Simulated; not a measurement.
# Ca2Sn2Si2O10, r2SCAN: a self-consistent calculation at fixed positions

Program: an electronic-structure code (development build), plane waves with its own PAW datasets. The cell is strained, with displaced atoms. It was generated, and needn't be a real material.

## Input

Lengths are in Å, energies in eV and positions fractional. Keys for the starting density, mixing and convergence are left out.

```yaml
crystal:
  lattice:
    - [-7.148074, 0.045526, -0.011243]
    - [-1.286943, -4.301412, 3.109414]
    - [-1.343405, 4.313342, 3.102323]
  atoms:
    - { symbol: Ca, position: [0.731777, 0.820669, 0.162382] }
    - { symbol: Ca, position: [0.247184, 0.142793, 0.813576] }
    - { symbol: Sn, position: [0.473116, 0.540912, 0.544397] }
    - { symbol: Sn, position: [0.027291, 0.469795, 0.505034] }
    - { symbol: Si, position: [0.262645, 0.816753, 0.161186] }
    - { symbol: Si, position: [0.746676, 0.161718, 0.819022] }
    - { symbol: O, position: [0.261661, 0.40818, 0.584918] }
    - { symbol: O, position: [0.761935, 0.591519, 0.384349] }
    - { symbol: O, position: [0.095715, 0.059088, 0.222228] }
    - { symbol: O, position: [0.421008, 0.735277, 0.852454] }
    - { symbol: O, position: [0.919363, 0.869003, 0.744339] }
    - { symbol: O, position: [0.574827, 0.212241, 0.094412] }
    - { symbol: O, position: [0.608465, 0.178871, 0.60142] }
    - { symbol: O, position: [0.872837, 0.400967, 0.839444] }
    - { symbol: O, position: [0.365316, 0.851136, 0.40892] }
    - { symbol: O, position: [0.149748, 0.59596, 0.122469] }
kpoints:
  mp_grid: { grid: [3, 4, 4], shift: [0.0, 0.5, 0.0] }
magnetization:
  spin_polarized: false
scf:
  occupations: { method: fermi_dirac }
  lower_state_search: "off"
hamiltonian:
  pseudopotentials: { kind: paw }
  xc: r2scan
basis:
  ecutwfc: 500
```

## Result

- Free energy: -22696.1756 eV per cell, -1418.5110 eV per atom (its zero depends on the PAW datasets)
- Energy extrapolated to zero smearing: -22696.1756 eV per cell
- Valence electrons: 116
- k-points at the start of the run: 24
- Spin: not polarised

Electrons near each atom are the smooth valence density's integral over a sphere (radii in Å: Ca 1.40, Sn 1.40, Si 1.40, O 0.95). The spheres may overlap, only waves up to 11 Å⁻¹ are summed, and the values aren't ionic charges.

| Atom | Electrons |
|---|---|
| Ca 1 | 8.81 |
| Ca 2 | 8.66 |
| Sn 3 | 13.69 |
| Sn 4 | 12.68 |
| Si 5 | 7.85 |
| Si 6 | 6.35 |
| O 7 | 6.05 |
| O 8 | 5.75 |
| O 9 | 5.98 |
| O 10 | 6.15 |
| O 11 | 5.85 |
| O 12 | 5.84 |
| O 13 | 5.81 |
| O 14 | 5.82 |
| O 15 | 5.89 |
| O 16 | 5.85 |

Long-wave Fourier components of the smooth valence density, as the integral over the cell of the density times exp(-iG·r), in electrons:

| h k l | d, Å | Re | Im |
|---|---|---|---|
| 1 0 0 | 6.586 | -2.38 | -5.76 |
| 0 1 0 | 5.044 | -14.0 | 3.30 |
| 0 0 1 | 5.037 | -14.6 | 5.55 |
| 1 0 1 | 4.820 | 7.35 | 1.81 |
| 1 1 0 | 4.777 | -5.17 | -1.12 |
| 0 1 -1 | 4.307 | 9.01 | 4.22 |
| 1 -1 1 | 3.626 | -4.34 | -3.77 |
| 1 1 -1 | 3.584 | 2.66 | -1.67 |
| 1 -1 0 | 3.516 | -1.42 | 3.30 |
| 1 0 -1 | 3.494 | -0.09 | 5.87 |
| 1 1 1 | 3.359 | 0.41 | 4.53 |
| 2 0 0 | 3.293 | 0.85 | -0.19 |
| 2 0 1 | 3.283 | -29.2 | 1.41 |
| 2 1 0 | 3.254 | -25.2 | -5.09 |

This state isn't known to be the ground state.
